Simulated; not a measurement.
# CdPd3N, PBE with spin-orbit coupling: a self-consistent calculation at fixed positions

Program: an electronic-structure code (development build), plane waves with its own PAW datasets. The cell is a known structure type with other elements put in, then strained and with its atoms displaced. It was generated, and needn't be a real material.

## Input

Lengths are in Å, energies in eV and positions fractional. Keys for the starting density, mixing and convergence are left out.

```yaml
crystal:
  lattice:
    - [4.132225, -0.005762, -0.017227]
    - [-0.005762, 4.083951, -0.005602]
    - [-0.017227, -0.005602, 4.097208]
  atoms:
    - { symbol: Cd, position: [0.987189, 0.045949, 0.026982] }
    - { symbol: Pd, position: [0.004395, 0.5205, 0.479491], spin: 1, spin_axis: [-0.0042, -0.00137, 0.99999] }
    - { symbol: Pd, position: [0.477843, 0.01782, 0.466403], spin: 1, spin_axis: [-0.0042, -0.00137, 0.99999] }
    - { symbol: Pd, position: [0.481765, 0.540736, 0.031397], spin: 1, spin_axis: [-0.0042, -0.00137, 0.99999] }
    - { symbol: "N", position: [0.464924, 0.539675, 0.502932] }
kpoints:
  mp_grid: { grid: [4, 5, 5], shift: [0.0, 0.5, 0.0] }
magnetization:
  noncollinear: true
  spin_orbit: true
scf:
  occupations: { method: fermi_dirac }
hamiltonian:
  pseudopotentials: { kind: paw_fr }
  xc: pbe
basis:
  ecutwfc: 420
```

## Result

- Free energy: -29564.9923 eV per cell, -5912.9985 eV per atom (its zero depends on the PAW datasets)
- Energy extrapolated to zero smearing: -29564.9571 eV per cell
- Valence electrons: 79
- k-points at the start of the run: 100
- Spin: spinor wavefunctions, with every site's spin moment under 0.01 μB

Electrons near each atom are the smooth valence density's integral over a sphere (radii in Å: Cd 1.40, Pd 1.40, N 1.02). The spheres may overlap, only waves up to 11 Å⁻¹ are summed, and the values aren't ionic charges.

| Atom | Electrons |
|---|---|
| Cd 1 | 18.85 |
| Pd 2 | 17.64 |
| Pd 3 | 17.63 |
| Pd 4 | 17.65 |
| N 5 | 5.11 |

Long-wave Fourier components of the smooth valence density, as its integral over the cell times exp(-iG·r), in electrons:

| h k l | d, Å | Re | Im |
|---|---|---|---|
| 1 0 0 | 4.132 | -1.88 | -3.56 |
| 0 0 1 | 4.097 | -2.19 | -10.2 |
| 0 1 0 | 4.084 | -2.16 | 0.24 |
| 1 0 -1 | 2.922 | 5.12 | 1.52 |
| 1 -1 0 | 2.909 | 3.35 | 6.35 |
| 1 1 0 | 2.901 | 4.68 | -2.95 |
| 1 0 1 | 2.897 | 4.23 | 3.13 |
| 0 1 -1 | 2.896 | 5.00 | -0.88 |
| 0 1 1 | 2.888 | 4.66 | -2.83 |
| 1 -1 -1 | 2.376 | 33.6 | 9.56 |
| 1 1 -1 | 2.376 | 35.8 | -4.21 |
| 1 -1 1 | 2.367 | 34.9 | 8.88 |
| 1 1 1 | 2.359 | 34.5 | -5.09 |
| 2 0 0 | 2.066 | 34.2 | 5.88 |

This state isn't known to be the ground state.
